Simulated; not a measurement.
# I4Te3F, r2SCANh: a self-consistent calculation at fixed positions

Program: an electronic-structure code (development build), plane waves with its own PAW datasets. The cell is a crystal's, with a point defect. It was generated, and needn't be a real material.

## Input

Lengths are in Å, energies in eV and positions fractional. Keys for the starting density, mixing and convergence are left out.

```yaml
crystal:
  lattice:
    - [-0.045042, 3.952099, 0.057495]
    - [7.213506, -2.058891, 0.031466]
    - [-0.366954, 1.849332, -8.778556]
  atoms:
    - { symbol: I, position: [0.707042, 0.115254, 0.816571] }
    - { symbol: I, position: [0.416208, 0.910159, 0.185696] }
    - { symbol: Te, position: [0.938903, 0.687485, 0.834285] }
    - { symbol: Te, position: [0.056545, 0.305266, 0.172361] }
    - { symbol: I, position: [0.138346, 0.723615, 0.571062] }
    - { symbol: I, position: [0.927907, 0.226828, 0.439432] }
    - { symbol: F, position: [0.292603, 0.432911, 0.846063] }
    - { symbol: Te, position: [0.736273, 0.626607, 0.226319] }
kpoints:
  mp_grid: { grid: [3, 2, 1], shift: [0, 0, 0] }
magnetization:
  spin_polarized: false
scf:
  occupations: { method: fermi_dirac }
hamiltonian:
  pseudopotentials: { kind: paw }
  xc: r2scanh
basis:
  ecutwfc: 500
```

## Result

The hybrid ran on the mesh above. Its free energy and density were then corrected to a 5×3×2 mesh, by adding the change that an r2SCAN run showed between the two meshes.

- Free energy: -51901.4317 eV per cell, -6487.6790 eV per atom (its zero depends on the PAW datasets)
- Valence electrons: 123
- k-points at the start of the run: 4
- Spin: not polarised

Electrons near each atom are the smooth valence density's integral over a sphere (radii in Å: I 1.40, Te 1.40, F 0.96). The spheres may overlap, only waves up to 11 Å⁻¹ are summed, and the values aren't ionic charges.

| Atom | Electrons |
|---|---|
| I 1 | 15.00 |
| I 2 | 15.13 |
| Te 3 | 13.97 |
| Te 4 | 14.11 |
| I 5 | 15.24 |
| I 6 | 15.22 |
| F 7 | 6.60 |
| Te 8 | 14.01 |

Long-wave Fourier components of the smooth valence density, as its integral over the cell times exp(-iG·r), in electrons:

| h k l | d, Å | Re | Im |
|---|---|---|---|
| 0 0 1 | 8.801 | 4.22 | -8.34 |
| 0 1 0 | 7.182 | -2.36 | 4.97 |
| 0 1 -1 | 5.700 | 5.43 | -1.07 |
| 0 1 1 | 5.438 | -5.65 | 0.65 |
| 0 0 2 | 4.401 | -26.4 | 2.07 |
| 0 1 -2 | 3.835 | -14.7 | -4.93 |
| 1 -1 0 | 3.757 | -23.3 | 9.94 |
| 1 -1 1 | 3.732 | 16.7 | -7.56 |
| 1 0 0 | 3.732 | 22.5 | 6.99 |
| 0 1 2 | 3.675 | 15.4 | -7.21 |
| 1 0 1 | 3.670 | -14.4 | 9.14 |
| 0 2 0 | 3.591 | -27.5 | -15.0 |
| 0 2 -1 | 3.382 | -1.42 | 5.62 |
| 0 2 1 | 3.270 | 33.5 | 6.31 |

This state isn't known to be the ground state.
